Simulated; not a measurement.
# GdPbAu, PBE: a self-consistent calculation at fixed positions

Program: an electronic-structure code (development build), plane waves with its own PAW datasets. The cell matches entry 1510160 of the Crystallography Open Database, at 1.048 times its volume per atom.

## Input

Lengths are in Å, energies in eV and positions fractional. Keys for the starting density, mixing and convergence are left out.

```yaml
crystal:
  lattice:
    - [0.0, 3.440533, 3.440533]
    - [3.440533, 0.0, 3.440533]
    - [3.440533, 3.440533, 0.0]
  atoms:
    - { symbol: Gd, position: [0.5, 0.5, 0.5] }
    - { symbol: Pb, position: [0.0, 0.0, 0.0] }
    - { symbol: Au, position: [0.25, 0.25, 0.25] }
kpoints:
  mp_grid: { grid: [5, 5, 5], shift: [0.0, 0.0, 0.0] }
magnetization:
  spin_polarized: false
scf:
  occupations: { method: fermi_dirac }
  lower_state_search: "off"
hamiltonian:
  pseudopotentials: { kind: paw }
  xc: pbe
basis:
  ecutwfc: 420
```

## Result

- Free energy: -34382.8628 eV per cell, -11460.9543 eV per atom (its zero depends on the PAW datasets)
- Energy extrapolated to zero smearing: -34382.4254 eV per cell
- Valence electrons: 51
- k-points at the start of the run: 10
- Spin: not polarised

Electrons near each atom are the smooth valence density's integral over a sphere (radii in Å: Gd 1.40, Pb 1.40, Au 1.40). The spheres may overlap, only waves up to 11 Å⁻¹ are summed, and the values aren't ionic charges.

| Atom | Electrons |
|---|---|
| Gd 1 | 15.84 |
| Pb 2 | 12.11 |
| Au 3 | 17.95 |

Long-wave Fourier components of the smooth valence density, as the integral over the cell of the density times exp(-iG·r), in electrons:

| h k l | d, Å | Re | Im |
|---|---|---|---|
| 0 0 1 | 3.973 | -3.25 | -14.3 |
| 0 1 0 | 3.973 | -3.25 | -14.3 |
| 1 0 0 | 3.973 | -3.25 | -14.3 |
| 1 1 1 | 3.973 | -3.25 | 14.3 |
| 0 1 1 | 3.441 | 7.17 | 0.00 |
| 1 0 1 | 3.441 | 7.17 | 0.00 |
| 1 1 0 | 3.441 | 7.17 | 0.00 |
| 0 1 -1 | 2.433 | 23.7 | 0.00 |
| 1 0 -1 | 2.433 | 23.7 | 0.00 |
| 1 1 2 | 2.433 | 23.7 | 0.00 |
| 1 2 1 | 2.433 | 23.7 | 0.00 |
| 1 -1 0 | 2.433 | 23.7 | 0.00 |
| 2 1 1 | 2.433 | 23.7 | 0.00 |
| 0 1 2 | 2.075 | -2.52 | 7.38 |

This state isn't known to be the ground state. Spin polarisation was switched off, and a magnetic state may lie much lower.
